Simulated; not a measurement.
# TmHo5, PBE +U: a self-consistent calculation at fixed positions

Program: an electronic-structure code (development build), plane waves with its own PAW datasets. The cell is a known structure type with other elements put in, at an estimated volume. It was generated, and needn't be a real material.

## Input

Lengths are in Å, energies in eV and positions fractional. Keys for the starting density, mixing and convergence are left out.

```yaml
crystal:
  lattice:
    - [6.19759364, 0.0, 0.0]
    - [-3.09879682, 5.36727712, 0.0]
    - [0.0, 0.0, 4.84873893]
  atoms:
    - { symbol: Tm, position: [0.0, 0.0, 0.0], spin: 2.0 }
    - { symbol: Ho, position: [0.5, 0.0, 0.5], spin: 4.0 }
    - { symbol: Ho, position: [0.5, 0.5, 0.5], spin: 4.0 }
    - { symbol: Ho, position: [0.0, 0.5, 0.5], spin: 4.0 }
    - { symbol: Ho, position: [0.3333, 0.6667, 0.0], spin: 4.0 }
    - { symbol: Ho, position: [0.6666, 0.3333, 0.0], spin: 4.0 }
kpoints:
  mp_grid: { grid: [4, 4, 4], shift: [0.0, 0.0, 0.0] }
magnetization:
  spin_polarized: true
scf:
  occupations: { method: fermi_dirac }
  lower_state_search: full
hamiltonian:
  pseudopotentials: { kind: paw }
  xc: pbe
  hubbard:
    projectors: all-electron-ortho-atomic
    sites:
      - { species: Ho, l: f, u_eff: 3.25 }
      - { species: Tm, l: f, u_eff: 6.9 }
basis:
  ecutwfc: 420
```

## Result

- Free energy: -69501.1618 eV per cell, -11583.5270 eV per atom (its zero depends on the PAW datasets)
- Energy extrapolated to zero smearing: -69501.0135 eV per cell
- Valence electrons: 128
- k-points at the start of the run: 36 (the crystal's symmetry wasn't imposed)
- Spin: collinear
- Total spin moment of the cell: about 2.9 μB

Electrons near each atom are the smooth valence density's integral over a sphere (radii in Å: Tm 1.40, Ho 1.40). The spheres may overlap, only waves up to 11 Å⁻¹ are summed, and the values aren't ionic charges. The spin moments are the program's own, from other spheres that don't overlap.

| Atom | Electrons | Spin moment, μB |
|---|---|---|
| Tm 1 | 20.89 | -1.03 |
| Ho 2 | 19.13 | 3.98 |
| Ho 3 | 19.12 | 3.98 |
| Ho 4 | 19.13 | -4.02 |
| Ho 5 | 19.14 | 4.08 |
| Ho 6 | 19.14 | -4.11 |

Long-wave Fourier components of the smooth valence density, as its integral over the cell times exp(-iG·r), in electrons:

| h k l | d, Å | Re | Im |
|---|---|---|---|
| 0 1 0 | 5.367 | -15.7 | 0.00 |
| 1 0 0 | 5.367 | -15.7 | -0.01 |
| 1 -1 0 | 5.367 | -15.7 | -0.01 |
| 0 0 1 | 4.849 | 2.20 | 0.00 |
| 0 1 1 | 3.598 | 17.4 | 0.00 |
| 0 1 -1 | 3.598 | 17.4 | 0.00 |
| 1 0 1 | 3.598 | 17.4 | -0.01 |
| 1 0 -1 | 3.598 | 17.4 | -0.01 |
| 1 -1 1 | 3.598 | 17.4 | -0.01 |
| 1 -1 -1 | 3.598 | 17.4 | -0.01 |
| 1 1 0 | 3.099 | 30.0 | 0.01 |
| 1 -2 0 | 3.099 | 30.0 | 0.01 |
| 2 -1 0 | 3.099 | 30.0 | 0.02 |
| 0 2 0 | 2.684 | 39.5 | 0.00 |

This state isn't known to be the ground state. An open f shell has many self-consistent states, and a run often ends in a higher one.
